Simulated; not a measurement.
# Ba3In2Br2Se5, r2SCAN: a self-consistent calculation at fixed positions

Program: an electronic-structure code (development build), plane waves with its own PAW datasets. The cell is a known structure type with other elements put in, at an estimated volume. It was generated, and needn't be a real material.

## Input

Lengths are in Å, energies in eV and positions fractional. Keys for the starting density, mixing and convergence are left out.

```yaml
crystal:
  lattice:
    - [0.0, 4.743258, 0.0]
    - [4.743258, 0.0, 0.0]
    - [2.371629, 2.371629, -14.412387]
  atoms:
    - { symbol: Ba, position: [0.5, 0.5, 0.0] }
    - { symbol: Ba, position: [0.3448, 0.3448, 0.3104] }
    - { symbol: Ba, position: [0.6552, 0.6552, 0.6896] }
    - { symbol: In, position: [0.0794, 0.0794, 0.8412] }
    - { symbol: In, position: [0.9206, 0.9206, 0.1588] }
    - { symbol: Br, position: [0.2048, 0.2048, 0.5904] }
    - { symbol: Br, position: [0.7952, 0.7952, 0.4096] }
    - { symbol: Se, position: [0.5896, 0.0896, 0.8208] }
    - { symbol: Se, position: [0.0896, 0.5896, 0.8208] }
    - { symbol: Se, position: [0.4104, 0.9104, 0.1792] }
    - { symbol: Se, position: [0.9104, 0.4104, 0.1792] }
    - { symbol: Se, position: [0.0, 0.0, 0.0] }
kpoints:
  mp_grid: { grid: [4, 4, 2], shift: [0.5, 0.5, 0.5] }
magnetization:
  spin_polarized: false
scf:
  occupations: { method: fermi_dirac }
  lower_state_search: "off"
hamiltonian:
  pseudopotentials: { kind: paw }
  xc: r2scan
basis:
  ecutwfc: 500
```

## Result

- Free energy: -62106.4889 eV per cell, -5175.5407 eV per atom (its zero depends on the PAW datasets)
- Energy extrapolated to zero smearing: -62106.4777 eV per cell
- Valence electrons: 150
- k-points at the start of the run: 10
- Spin: not polarised

Electrons near each atom are the smooth valence density's integral over a sphere (radii in Å: Ba 1.40, In 1.40, Br 1.40, Se 1.40). The spheres may overlap, only waves up to 11 Å⁻¹ are summed, and the values aren't ionic charges.

| Atom | Electrons |
|---|---|
| Ba 1 | 7.34 |
| Ba 2 | 7.41 |
| Ba 3 | 7.41 |
| In 4 | 12.05 |
| In 5 | 12.05 |
| Br 6 | 6.05 |
| Br 7 | 6.05 |
| Se 8 | 15.50 |
| Se 9 | 15.50 |
| Se 10 | 15.50 |
| Se 11 | 15.50 |
| Se 12 | 15.60 |

Long-wave Fourier components of the smooth valence density, as its integral over the cell times exp(-iG·r), in electrons:

| h k l | d, Å | Re | Im |
|---|---|---|---|
| 0 0 1 | 14.412 | 47.4 | 0.00 |
| 0 0 2 | 7.206 | -30.5 | 0.00 |
| 0 0 3 | 4.804 | -40.8 | 0.00 |
| 0 1 0 | 4.680 | 21.0 | 0.00 |
| 0 1 1 | 4.680 | 21.0 | 0.00 |
| 1 0 0 | 4.680 | 21.0 | 0.00 |
| 1 0 1 | 4.680 | 21.0 | 0.00 |
| 0 1 2 | 4.253 | 12.8 | 0.00 |
| 0 1 -1 | 4.253 | 12.8 | 0.00 |
| 1 0 2 | 4.253 | 12.8 | 0.00 |
| 1 0 -1 | 4.253 | 12.8 | 0.00 |
| 0 1 3 | 3.663 | 0.29 | 0.00 |
| 0 1 -2 | 3.663 | 0.29 | 0.00 |
| 1 0 3 | 3.663 | 0.29 | 0.00 |

This state isn't known to be the ground state.
